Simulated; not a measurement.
# Fe2PrAl2, PBE: a self-consistent calculation at fixed positions

Program: an electronic-structure code (development build), plane waves with its own PAW datasets. The cell is disordered. It was generated, and needn't be a real material.

## Input

Lengths are in Å, energies in eV and positions fractional. Keys for the starting density, mixing and convergence are left out.

```yaml
crystal:
  lattice:
    - [4.6112, -0.764498, 0.135202]
    - [0.323997, 4.752329, 0.916527]
    - [-0.211054, 0.471122, 4.686548]
  atoms:
    - { symbol: Fe, position: [0.70801, 0.97122, 0.421939] }
    - { symbol: Fe, position: [0.966734, 0.268592, 0.959337] }
    - { symbol: Pr, position: [0.343128, 0.803862, 0.95317] }
    - { symbol: Al, position: [0.58192, 0.442845, 0.60479] }
    - { symbol: Al, position: [0.106556, 0.334115, 0.445933] }
kpoints:
  mp_grid: { grid: [4, 4, 4], shift: [0.0, 0.5, 0.5] }
magnetization:
  spin_polarized: false
scf:
  occupations: { method: fermi_dirac }
  lower_state_search: "off"
hamiltonian:
  pseudopotentials: { kind: paw }
  xc: pbe
basis:
  ecutwfc: 420
```

## Result

- Free energy: -16967.6575 eV per cell, -3393.5315 eV per atom (its zero depends on the PAW datasets)
- Energy extrapolated to zero smearing: -16967.3935 eV per cell
- Valence electrons: 51
- k-points at the start of the run: 32
- Spin: not polarised

Electrons near each atom are the smooth valence density's integral over a sphere (radii in Å: Fe 1.40, Pr 1.40, Al 1.40). The spheres may overlap, only waves up to 11 Å⁻¹ are summed, and the values aren't ionic charges.

| Atom | Electrons |
|---|---|
| Fe 1 | 15.48 |
| Fe 2 | 15.61 |
| Pr 3 | 10.44 |
| Al 4 | 2.29 |
| Al 5 | 2.35 |

Long-wave Fourier components of the smooth valence density, as its integral over the cell times exp(-iG·r), in electrons:

| h k l | d, Å | Re | Im |
|---|---|---|---|
| 1 0 0 | 4.657 | 4.89 | 8.62 |
| 0 1 0 | 4.637 | 12.6 | -4.82 |
| 0 0 1 | 4.522 | 6.84 | -0.05 |
| 0 1 1 | 3.818 | -6.74 | -12.6 |
| 1 -1 0 | 3.432 | -10.7 | 25.7 |
| 1 0 -1 | 3.256 | 4.89 | -15.5 |
| 1 0 1 | 3.233 | 16.7 | -9.62 |
| 1 1 0 | 3.157 | -0.40 | -6.21 |
| 1 -1 -1 | 3.067 | -11.1 | 3.45 |
| 0 1 -1 | 2.860 | -11.1 | -2.27 |
| 1 1 1 | 2.851 | 16.8 | -19.5 |
| 1 -1 1 | 2.490 | -4.12 | -0.32 |
| 1 1 -1 | 2.388 | -0.82 | -22.9 |
| 0 2 1 | 2.348 | -19.3 | -6.12 |

This state isn't known to be the ground state.
